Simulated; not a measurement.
# Gd2S4, PBE: a self-consistent calculation at fixed positions

Program: an electronic-structure code (development build), plane waves with its own PAW datasets. The cell is disordered. It was generated, and needn't be a real material.

## Input

Lengths are in Å, energies in eV and positions fractional. Keys for the starting density, mixing and convergence are left out.

```yaml
crystal:
  lattice:
    - [3.897951, 1.081676, 0.845978]
    - [0.036865, 5.487309, 1.08012]
    - [-0.335684, 0.430872, 5.966893]
  atoms:
    - { symbol: Gd, position: [0.068401, 0.664469, 0.555597] }
    - { symbol: Gd, position: [0.783056, 0.305635, 0.280492] }
    - { symbol: S, position: [0.295525, 0.080316, 0.622882] }
    - { symbol: S, position: [0.068348, 0.879805, 0.980026] }
    - { symbol: S, position: [0.605639, 0.294843, 0.837215] }
    - { symbol: S, position: [0.446659, 0.972436, 0.170022] }
kpoints:
  mp_grid: { grid: [5, 4, 3], shift: [0.0, 0.5, 0.0] }
magnetization:
  spin_polarized: false
scf:
  occupations: { method: fermi_dirac }
  lower_state_search: "off"
hamiltonian:
  pseudopotentials: { kind: paw }
  xc: pbe
basis:
  ecutwfc: 420
```

## Result

- Free energy: -22261.8922 eV per cell, -3710.3154 eV per atom (its zero depends on the PAW datasets)
- Energy extrapolated to zero smearing: -22261.0629 eV per cell
- Valence electrons: 60
- k-points at the start of the run: 30
- Spin: not polarised

Electrons near each atom are the smooth valence density's integral over a sphere (radii in Å: Gd 1.40, S 1.32). The spheres may overlap, only waves up to 11 Å⁻¹ are summed, and the values aren't ionic charges.

| Atom | Electrons |
|---|---|
| Gd 1 | 15.82 |
| Gd 2 | 15.86 |
| S 3 | 5.35 |
| S 4 | 5.29 |
| S 5 | 5.30 |
| S 6 | 5.36 |

Long-wave Fourier components of the smooth valence density, as its integral over the cell times exp(-iG·r), in electrons:

| h k l | d, Å | Re | Im |
|---|---|---|---|
| 0 0 1 | 5.754 | -11.0 | -5.72 |
| 0 1 0 | 5.194 | -1.89 | -3.94 |
| 0 1 1 | 4.376 | -2.41 | -5.56 |
| 1 0 0 | 3.920 | 9.98 | 3.06 |
| 1 1 0 | 3.639 | 9.72 | 4.67 |
| 1 1 1 | 3.493 | -7.70 | -13.6 |
| 0 1 -1 | 3.486 | 18.0 | -5.89 |
| 1 0 1 | 3.399 | 2.80 | 5.29 |
| 1 0 -1 | 3.101 | -20.7 | 2.17 |
| 0 0 2 | 2.877 | -1.63 | -4.44 |
| 0 1 2 | 2.797 | 9.70 | 15.3 |
| 1 -1 0 | 2.787 | -19.7 | -13.7 |
| 1 1 -1 | 2.779 | 12.3 | 0.03 |
| 0 2 0 | 2.597 | -10.2 | -0.14 |

This state isn't known to be the ground state.
